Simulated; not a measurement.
# Cs3AlF6, a composed functional: a self-consistent calculation at fixed positions

Program: an electronic-structure code (development build), plane waves with its own PAW datasets. The cell is a slab in vacuum. It was generated, and needn't be a real material.

## Input

Lengths are in Å, energies in eV and positions fractional. Keys for the starting density, mixing and convergence are left out.

```yaml
crystal:
  lattice:
    - [6.449644, 0.0, 0.0]
    - [3.289493, -5.50042, 0.0]
    - [0.0, 0.0, 20.91045738]
  atoms:
    - { symbol: Cs, position: [0.971264, 0.953818, 0.52836271] }
    - { symbol: Cs, position: [0.298779, 0.30228, 0.40649517] }
    - { symbol: Cs, position: [0.294572, 0.321385, 0.59350483] }
    - { symbol: Al, position: [0.632797, 0.626128, 0.46238491] }
    - { symbol: F, position: [0.517634, 0.866662, 0.51279621] }
    - { symbol: F, position: [0.760629, 0.771128, 0.42170883] }
    - { symbol: F, position: [0.769901, 0.379583, 0.4268974] }
    - { symbol: F, position: [0.503268, 0.525281, 0.51711032] }
    - { symbol: F, position: [0.871104, 0.506155, 0.51602271] }
    - { symbol: F, position: [0.379797, 0.763916, 0.41893692] }
kpoints:
  mp_grid: { grid: [3, 3, 1], shift: [0.5, 0.5, 0.0] }
magnetization:
  spin_polarized: false
scf:
  occupations: { method: fermi_dirac }
  lower_state_search: "off"
hamiltonian:
  pseudopotentials: { kind: paw }
  xc: { exchange: r2scan, correlation: pbe }
efield:
  axis: 3
  dipole_correction: true
basis:
  ecutwfc: 500
```

## Result

- Free energy: -22468.2115 eV per cell, -2246.8211 eV per atom (its zero depends on the PAW datasets)
- Energy extrapolated to zero smearing: -22468.2115 eV per cell
- Valence electrons: 72
- k-points at the start of the run: 5
- Spin: not polarised

Electrons near each atom are the smooth valence density's integral over a sphere (radii in Å: Cs 1.40, Al 1.40, F 0.96). The spheres may overlap, only waves up to 11 Å⁻¹ are summed, and the values aren't ionic charges.

| Atom | Electrons |
|---|---|
| Cs 1 | 6.68 |
| Cs 2 | 6.69 |
| Cs 3 | 6.69 |
| Al 4 | 7.64 |
| F 5 | 6.85 |
| F 6 | 6.82 |
| F 7 | 6.90 |
| F 8 | 6.84 |
| F 9 | 6.84 |
| F 10 | 6.85 |

Long-wave Fourier components of the smooth valence density, as its integral over the cell times exp(-iG·r), in electrons:

| h k l | d, Å | Re | Im |
|---|---|---|---|
| 0 0 1 | 20.910 | -65.5 | -7.17 |
| 0 0 2 | 10.455 | 48.5 | 11.8 |
| 0 0 3 | 6.970 | -27.1 | -12.3 |
| 1 1 0 | 5.592 | -5.91 | -10.8 |
| 1 0 0 | 5.535 | -11.0 | 5.05 |
| 0 1 0 | 5.500 | -12.1 | 6.69 |
| 1 1 1 | 5.402 | -0.01 | 11.3 |
| 1 1 -1 | 5.402 | 8.96 | 10.7 |
| 1 0 1 | 5.351 | 13.3 | -3.74 |
| 1 0 -1 | 5.351 | 6.44 | -8.45 |
| 0 1 1 | 5.319 | 14.6 | -6.08 |
| 0 1 -1 | 5.319 | 7.31 | -8.64 |
| 0 0 4 | 5.228 | 8.03 | 8.17 |
| 1 1 2 | 4.931 | 6.57 | -11.8 |

This state isn't known to be the ground state.
